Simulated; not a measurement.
# K3I6Sc, a composed functional: a self-consistent calculation at fixed positions

Program: an electronic-structure code (development build), plane waves with its own PAW datasets. The cell is a known structure type with other elements put in, at an estimated volume. It was generated, and needn't be a real material.

## Input

Lengths are in Å, energies in eV and positions fractional. Keys for the starting density, mixing and convergence are left out.

```yaml
crystal:
  lattice:
    - [0.0, 5.865794, 5.865794]
    - [5.865794, 0.0, 5.865794]
    - [5.865794, 5.865794, 0.0]
  atoms:
    - { symbol: K, position: [0.25, 0.25, 0.25] }
    - { symbol: K, position: [0.75, 0.75, 0.75] }
    - { symbol: K, position: [0.5, 0.5, 0.5] }
    - { symbol: I, position: [0.2299, 0.7701, 0.7701] }
    - { symbol: I, position: [0.7701, 0.2299, 0.7701] }
    - { symbol: I, position: [0.7701, 0.2299, 0.2299] }
    - { symbol: I, position: [0.2299, 0.7701, 0.2299] }
    - { symbol: I, position: [0.7701, 0.7701, 0.2299] }
    - { symbol: I, position: [0.2299, 0.2299, 0.7701] }
    - { symbol: Sc, position: [0.0, 0.0, 0.0] }
kpoints:
  mp_grid: { grid: [3, 3, 3], shift: [0.0, 0.0, 0.0] }
magnetization:
  spin_polarized: false
scf:
  occupations: { method: cold, width: 0.2537 }
  lower_state_search: "off"
hamiltonian:
  pseudopotentials: { kind: paw }
  xc: { exchange: slater, correlation: pbe }
basis:
  ecutwfc: 420
```

## Result

- Free energy: -50276.7494 eV per cell, -5027.6749 eV per atom (its zero depends on the PAW datasets)
- Energy extrapolated to zero smearing: -50276.7494 eV per cell
- Valence electrons: 140
- k-points at the start of the run: 4
- Spin: not polarised

Electrons near each atom are the smooth valence density's integral over a sphere (radii in Å: K 1.40, I 1.40, Sc 1.40). The spheres may overlap, only waves up to 11 Å⁻¹ are summed, and the values aren't ionic charges.

| Atom | Electrons |
|---|---|
| K 1 | 7.75 |
| K 2 | 7.75 |
| K 3 | 7.91 |
| I 4 | 15.13 |
| I 5 | 15.13 |
| I 6 | 15.13 |
| I 7 | 15.13 |
| I 8 | 15.13 |
| I 9 | 15.13 |
| Sc 10 | 9.82 |

Long-wave Fourier components of the smooth valence density, as its integral over the cell times exp(-iG·r), in electrons:

| h k l | d, Å | Re | Im |
|---|---|---|---|
| 0 0 1 | 6.773 | 13.3 | 0.00 |
| 0 1 0 | 6.773 | 13.3 | 0.00 |
| 1 0 0 | 6.773 | 13.3 | 0.00 |
| 1 1 1 | 6.773 | 13.3 | 0.00 |
| 0 1 1 | 5.866 | 32.1 | 0.00 |
| 1 0 1 | 5.866 | 32.1 | 0.00 |
| 1 1 0 | 5.866 | 32.1 | 0.00 |
| 0 1 -1 | 4.148 | 2.88 | 0.00 |
| 1 0 -1 | 4.148 | 2.88 | 0.00 |
| 1 1 2 | 4.148 | 2.88 | 0.00 |
| 1 2 1 | 4.148 | 2.88 | 0.00 |
| 1 -1 0 | 4.148 | 2.88 | 0.00 |
| 2 1 1 | 4.148 | 2.88 | 0.00 |
| 0 1 2 | 3.537 | -1.34 | 0.00 |

This state isn't known to be the ground state.
